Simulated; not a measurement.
# K2NaAlF6, a composed functional: a self-consistent calculation at fixed positions

Program: an electronic-structure code (development build), plane waves with its own PAW datasets. The cell matches entry 9009341 of the Crystallography Open Database, at 0.993 times its volume per atom.

## Input

Lengths are in Å, energies in eV and positions fractional. Keys for the starting density, mixing and convergence are left out.

```yaml
crystal:
  lattice:
    - [0.0, 4.049084, 4.049084]
    - [4.049084, 0.0, 4.049084]
    - [4.049084, 4.049084, 0.0]
  atoms:
    - { symbol: K, position: [0.25, 0.25, 0.25] }
    - { symbol: K, position: [0.75, 0.75, 0.75] }
    - { symbol: Na, position: [0.5, 0.5, 0.5] }
    - { symbol: Al, position: [0.0, 0.0, 0.0] }
    - { symbol: F, position: [0.7775, 0.2225, 0.2225] }
    - { symbol: F, position: [0.2225, 0.7775, 0.2225] }
    - { symbol: F, position: [0.2225, 0.7775, 0.7775] }
    - { symbol: F, position: [0.7775, 0.2225, 0.7775] }
    - { symbol: F, position: [0.2225, 0.2225, 0.7775] }
    - { symbol: F, position: [0.7775, 0.7775, 0.2225] }
kpoints:
  mp_grid: { grid: [4, 4, 4], shift: [0.0, 0.0, 0.0] }
magnetization:
  spin_polarized: false
scf:
  occupations: { method: fermi_dirac, width: 0.0181 }
  lower_state_search: "off"
hamiltonian:
  pseudopotentials: { kind: paw }
  xc:
    exchange: { pbe: { weight: 1.0, kappa: 0.881, mu: 0.2333 } }
    correlation: pbe
basis:
  ecutwfc: 420
```

## Result

- Free energy: -9987.4856 eV per cell, -998.7486 eV per atom (its zero depends on the PAW datasets)
- Energy extrapolated to zero smearing: -9987.4856 eV per cell
- Valence electrons: 72
- k-points at the start of the run: 8
- Spin: not polarised

Electrons near each atom are the smooth valence density's integral over a sphere (radii in Å: K 1.40, Na 1.40, Al 1.40, F 0.96). The spheres may overlap, only waves up to 11 Å⁻¹ are summed, and the values aren't ionic charges.

| Atom | Electrons |
|---|---|
| K 1 | 7.84 |
| K 2 | 7.84 |
| Na 3 | 8.51 |
| Al 4 | 4.86 |
| F 5 | 6.78 |
| F 6 | 6.78 |
| F 7 | 6.78 |
| F 8 | 6.78 |
| F 9 | 6.78 |
| F 10 | 6.78 |

Long-wave Fourier components of the smooth valence density, as its integral over the cell times exp(-iG·r), in electrons:

| h k l | d, Å | Re | Im |
|---|---|---|---|
| 0 0 1 | 4.676 | 0.29 | 0.00 |
| 0 1 0 | 4.676 | 0.29 | 0.00 |
| 1 0 0 | 4.676 | 0.29 | 0.00 |
| 1 1 1 | 4.676 | 0.29 | 0.00 |
| 0 1 1 | 4.049 | 9.01 | 0.00 |
| 1 0 1 | 4.049 | 9.01 | 0.00 |
| 1 1 0 | 4.049 | 9.01 | 0.00 |
| 0 1 -1 | 2.863 | 7.03 | 0.00 |
| 1 0 -1 | 2.863 | 7.03 | 0.00 |
| 1 1 2 | 2.863 | 7.03 | 0.00 |
| 1 2 1 | 2.863 | 7.03 | 0.00 |
| 1 -1 0 | 2.863 | 7.03 | 0.00 |
| 2 1 1 | 2.863 | 7.03 | 0.00 |
| 0 1 2 | 2.442 | -7.44 | 0.00 |

This state isn't known to be the ground state.
